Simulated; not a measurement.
# HfCo3B2, a composed functional: a self-consistent calculation at fixed positions

Program: an electronic-structure code (development build), plane waves with its own PAW datasets. The cell is a known structure type with other elements put in, at an estimated volume. It was generated, and needn't be a real material.

## Input

Lengths are in Å, energies in eV and positions fractional. Keys for the starting density, mixing and convergence are left out.

```yaml
crystal:
  lattice:
    - [2.512397, 4.351599, 0.0]
    - [-2.512397, 4.351599, 0.0]
    - [0.0, 0.0, 3.144242]
  atoms:
    - { symbol: Hf, position: [0.0, 0.0, 0.0] }
    - { symbol: Co, position: [0.5, 0.5, 0.5] }
    - { symbol: Co, position: [0.5, 0.0, 0.5] }
    - { symbol: Co, position: [0.0, 0.5, 0.5] }
    - { symbol: B, position: [0.3333, 0.3334, 0.0] }
    - { symbol: B, position: [0.6666, 0.6667, 0.0] }
kpoints:
  mp_grid: { grid: [3, 3, 3], shift: [0, 0, 0] }
magnetization:
  spin_polarized: false
scf:
  occupations: { method: fermi_dirac }
hamiltonian:
  pseudopotentials: { kind: paw }
  xc: { preset: r2scan0, exx: 0.325 }
basis:
  ecutwfc: 500
```

## Result

The hybrid ran on the mesh above. Its free energy and density were then corrected to a 4×4×6 mesh, by adding the change that an r2SCAN run showed between the two meshes.

- Free energy: -31423.2845 eV per cell, -5237.2141 eV per atom (its zero depends on the PAW datasets)
- Valence electrons: 83
- k-points at the start of the run: 8
- Spin: not polarised

Electrons near each atom are the smooth valence density's integral over a sphere (radii in Å: Hf 1.40, Co 1.39, B 1.15). The spheres may overlap, only waves up to 11 Å⁻¹ are summed, and the values aren't ionic charges.

| Atom | Electrons |
|---|---|
| Hf 1 | 23.53 |
| Co 2 | 17.25 |
| Co 3 | 17.26 |
| Co 4 | 17.26 |
| B 5 | 2.78 |
| B 6 | 2.78 |

Long-wave Fourier components of the smooth valence density, as its integral over the cell times exp(-iG·r), in electrons:

| h k l | d, Å | Re | Im |
|---|---|---|---|
| 0 1 0 | 4.352 | 4.21 | 0.00 |
| 1 0 0 | 4.352 | 4.21 | 0.00 |
| 1 1 0 | 4.352 | 4.21 | 0.00 |
| 0 0 1 | 3.144 | -18.4 | 0.00 |
| 0 1 1 | 2.549 | 25.8 | 0.00 |
| 0 1 -1 | 2.549 | 25.8 | 0.00 |
| 1 0 1 | 2.549 | 25.8 | 0.00 |
| 1 0 -1 | 2.549 | 25.8 | 0.00 |
| 1 1 1 | 2.549 | 25.8 | 0.00 |
| 1 1 -1 | 2.549 | 25.8 | 0.00 |
| 1 -1 0 | 2.512 | 5.48 | 0.00 |
| 1 2 0 | 2.512 | 5.48 | 0.00 |
| 2 1 0 | 2.512 | 5.48 | 0.00 |
| 0 2 0 | 2.176 | 43.3 | 0.00 |

This state isn't known to be the ground state.
